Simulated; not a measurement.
# H4O2Ti4, PBE +U: a self-consistent calculation at fixed positions

Program: an electronic-structure code (development build), plane waves with its own PAW datasets. The cell is a known structure type with other elements put in, at an estimated volume. It was generated, and needn't be a real material.

## Input

Lengths are in Å, energies in eV and positions fractional. Keys for the starting density, mixing and convergence are left out.

```yaml
crystal:
  lattice:
    - [1.89822153, 3.28781336, 4.1070423]
    - [-1.89822153, 3.28781336, 0.0]
    - [1.89822153, 3.28781336, -4.1070423]
  atoms:
    - { symbol: H, position: [0.22825, 0.3334, 0.10505] }
    - { symbol: H, position: [0.72825, 0.3334, 0.60505] }
    - { symbol: H, position: [0.27175, 0.6666, 0.39495] }
    - { symbol: H, position: [0.77175, 0.6666, 0.89495] }
    - { symbol: O, position: [0.0, 0.0, 0.0] }
    - { symbol: O, position: [0.5, 0.0, 0.5] }
    - { symbol: Ti, position: [0.40065, 0.3334, 0.93265] }
    - { symbol: Ti, position: [0.90065, 0.3334, 0.43265] }
    - { symbol: Ti, position: [0.09935, 0.6666, 0.56735] }
    - { symbol: Ti, position: [0.59935, 0.6666, 0.06735] }
kpoints:
  mp_grid: { grid: [4, 6, 4], shift: [0.5, 0.5, 0.5] }
magnetization:
  spin_polarized: true
scf:
  occupations: { method: fermi_dirac }
hamiltonian:
  pseudopotentials: { kind: paw }
  xc: pbe
  hubbard:
    projectors: all-electron-ortho-atomic
    sites: [{ species: Ti, l: d, u: 6.61, j: 0.76 }]
basis:
  ecutwfc: 420
```

## Result

- Free energy: -11158.8869 eV per cell, -1115.8887 eV per atom (its zero depends on the PAW datasets)
- Energy extrapolated to zero smearing: -11158.8329 eV per cell
- Valence electrons: 64
- k-points at the start of the run: 48 (the crystal's symmetry wasn't imposed)
- Spin: collinear
- Total spin moment of the cell: about 0.0 μB

Electrons near each atom are the smooth valence density's integral over a sphere (radii in Å: H 0.66, O 0.95, Ti 1.40). The spheres may overlap, only waves up to 11 Å⁻¹ are summed, and the values aren't ionic charges. The spin moments are the program's own, from other spheres that don't overlap.

| Atom | Electrons | Spin moment, μB |
|---|---|---|
| H 1 | 0.79 | -0.07 |
| H 2 | 0.79 | -0.07 |
| H 3 | 0.79 | 0.07 |
| H 4 | 0.79 | 0.07 |
| O 5 | 5.34 | 0.00 |
| O 6 | 5.34 | 0.00 |
| Ti 7 | 11.70 | 0.81 |
| Ti 8 | 11.70 | 0.81 |
| Ti 9 | 11.70 | -0.81 |
| Ti 10 | 11.70 | -0.81 |

Long-wave Fourier components of the smooth valence density, as its integral over the cell times exp(-iG·r), in electrons:

| h k l | d, Å | Re | Im |
|---|---|---|---|
| 1 0 -1 | 4.107 | -22.3 | 0.00 |
| 0 1 0 | 3.288 | -8.01 | 0.00 |
| 1 0 1 | 3.288 | -7.99 | 0.00 |
| 1 1 1 | 3.288 | -7.99 | 0.00 |
| 0 0 2 | 2.567 | 25.9 | 0.00 |
| 1 1 -1 | 2.567 | 13.6 | 0.00 |
| 1 -1 -1 | 2.567 | 25.9 | 0.00 |
| 2 0 0 | 2.567 | 13.5 | 0.00 |
| 0 1 2 | 2.567 | 13.5 | 0.00 |
| 2 1 0 | 2.567 | 25.9 | 0.00 |
| 2 0 -2 | 2.054 | 25.8 | 0.00 |
| 1 -1 1 | 1.898 | 25.9 | 0.00 |
| 1 2 1 | 1.898 | 25.9 | 0.00 |
| 2 1 2 | 1.898 | 25.9 | 0.00 |

This state isn't known to be the ground state.
